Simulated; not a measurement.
# Si10Tb5, a composed functional: a self-consistent calculation at fixed positions

Program: an electronic-structure code (development build), plane waves with its own PAW datasets. The cell is a slab in vacuum. It was generated, and needn't be a real material.

## Input

Lengths are in Å, energies in eV and positions fractional. Keys for the starting density, mixing and convergence are left out.

```yaml
crystal:
  lattice:
    - [3.911747, 0.0, 0.0]
    - [-2.018996, -3.350546, 0.0]
    - [0.0, 0.0, 32.359253]
  atoms:
    - { symbol: Si, position: [0.625616, 0.323499, 0.030064] }
    - { symbol: Si, position: [0.67955, 0.396187, 0.160769] }
    - { symbol: Si, position: [0.653368, 0.434082, 0.283694] }
    - { symbol: Si, position: [0.773414, 0.615678, 0.414888] }
    - { symbol: Si, position: [0.807233, 0.68581, 0.53732] }
    - { symbol: Si, position: [0.348573, 0.761337, 0.036819] }
    - { symbol: Si, position: [0.413908, 0.817704, 0.157854] }
    - { symbol: Si, position: [0.450481, 0.868053, 0.279819] }
    - { symbol: Si, position: [0.449753, 0.977107, 0.41489] }
    - { symbol: Si, position: [0.486418, 0.990357, 0.532125] }
    - { symbol: Tb, position: [0.035839, 0.082537, 0.093961] }
    - { symbol: Tb, position: [0.045606, 0.107842, 0.220094] }
    - { symbol: Tb, position: [0.069101, 0.248947, 0.341985] }
    - { symbol: Tb, position: [0.140177, 0.328474, 0.469504] }
    - { symbol: Tb, position: [0.20708, 0.426037, 0.603504] }
kpoints:
  mp_grid: { grid: [5, 5, 1], shift: [0.0, 0.0, 0.0] }
magnetization:
  spin_polarized: false
scf:
  occupations: { method: fermi_dirac }
  lower_state_search: "off"
hamiltonian:
  pseudopotentials: { kind: paw }
  xc: { exchange: rpbe, correlation: pbe }
basis:
  ecutwfc: 420
```

## Result

- Free energy: -56139.0679 eV per cell, -3742.6045 eV per atom (its zero depends on the PAW datasets)
- Energy extrapolated to zero smearing: -56137.1756 eV per cell
- Valence electrons: 135
- k-points at the start of the run: 13
- Spin: not polarised

Electrons near each atom are the smooth valence density's integral over a sphere (radii in Å: Si 1.40, Tb 1.40). The spheres may overlap, only waves up to 11 Å⁻¹ are summed, and the values aren't ionic charges.

| Atom | Electrons |
|---|---|
| Si 1 | 3.80 |
| Si 2 | 3.96 |
| Si 3 | 4.06 |
| Si 4 | 3.89 |
| Si 5 | 3.80 |
| Si 6 | 3.86 |
| Si 7 | 3.95 |
| Si 8 | 4.05 |
| Si 9 | 3.89 |
| Si 10 | 3.81 |
| Tb 11 | 17.00 |
| Tb 12 | 17.05 |
| Tb 13 | 16.97 |
| Tb 14 | 17.10 |
| Tb 15 | 16.85 |

Long-wave Fourier components of the smooth valence density, as its integral over the cell times exp(-iG·r), in electrons:

| h k l | d, Å | Re | Im |
|---|---|---|---|
| 0 0 1 | 32.359 | -28.8 | -55.5 |
| 0 0 2 | 16.180 | 11.9 | -21.6 |
| 0 0 3 | 10.786 | -6.73 | -0.51 |
| 0 0 4 | 8.090 | -8.24 | -14.3 |
| 0 0 5 | 6.472 | 2.14 | -12.3 |
| 0 0 6 | 5.393 | -10.7 | 8.01 |
| 0 0 7 | 4.623 | -23.0 | -22.0 |
| 0 0 8 | 4.045 | 3.21 | 49.5 |
| 0 0 9 | 3.595 | 15.9 | -9.75 |
| 1 -1 0 | 3.406 | 31.2 | 39.7 |
| 1 -1 1 | 3.387 | 10.5 | -41.5 |
| 1 -1 -1 | 3.387 | -8.09 | -2.96 |
| 0 1 0 | 3.350 | 3.70 | -40.0 |
| 1 0 0 | 3.350 | 38.9 | -30.1 |

This state isn't known to be the ground state.
